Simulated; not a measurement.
# OH2, a composed functional: a self-consistent calculation at fixed positions

Program: an electronic-structure code (development build), plane waves with its own PAW datasets. The system is an isolated atom, molecule or cluster in a periodic box.

## Input

Lengths are in Å, energies in eV and positions fractional. Keys for the starting density, mixing and convergence are left out.

```yaml
crystal:
  lattice:
    - [8.823312, 0.0, 0.0]
    - [0.0, 8.70697, 0.0]
    - [0.0, 0.0, 8.478762]
  atoms:
    - { symbol: O, position: [0.503216324, 0.478943238, 0.545641932] }
    - { symbol: H, position: [0.436615422, 0.557550519, 0.502334636] }
    - { symbol: H, position: [0.563384578, 0.442449481, 0.454358068] }
kpoints:
  mp_grid: { grid: [1, 1, 1], shift: [0.0, 0.0, 0.0] }
magnetization:
  spin_polarized: false
scf:
  occupations: { method: fixed }
  lower_state_search: "off"
hamiltonian:
  pseudopotentials: { kind: paw }
  xc: { exchange: { b88: 0.87, slater: 0.13 }, correlation: lyp }
basis:
  ecutwfc: 420
```

## Result

- Free energy: -598.0471 eV per cell, -199.3490 eV per atom (its zero depends on the PAW datasets)
- Valence electrons: 8
- k-points at the start of the run: 1
- Spin: not polarised

Electrons near each atom are the smooth valence density's integral over a sphere (radii in Å: O 0.95, H 0.66). The spheres may overlap, only waves up to 11 Å⁻¹ are summed, and the values aren't ionic charges.

| Atom | Electrons |
|---|---|
| O 1 | 5.91 |
| H 2 | 1.03 |
| H 3 | 0.99 |

Long-wave Fourier components of the smooth valence density, as its integral over the cell times exp(-iG·r), in electrons:

| h k l | d, Å | Re | Im |
|---|---|---|---|
| 1 0 0 | 8.823 | -7.53 | 0.13 |
| 0 1 0 | 8.707 | -7.49 | -0.83 |
| 0 0 1 | 8.479 | -7.32 | 1.61 |
| 1 1 0 | 6.197 | 7.18 | 0.67 |
| 1 -1 0 | 6.197 | 6.93 | -0.92 |
| 1 0 1 | 6.114 | 6.91 | -1.65 |
| 1 0 -1 | 6.114 | 6.89 | 1.44 |
| 0 1 1 | 6.074 | 7.02 | -0.77 |
| 0 1 -1 | 6.074 | 6.69 | 2.28 |
| 1 1 1 | 5.003 | -6.77 | 0.83 |
| 1 1 -1 | 5.003 | -6.42 | -2.06 |
| 1 -1 1 | 5.003 | -6.21 | 2.31 |
| 1 -1 -1 | 5.003 | -6.50 | -0.66 |
| 2 0 0 | 4.412 | 6.34 | -0.22 |

This state isn't known to be the ground state.
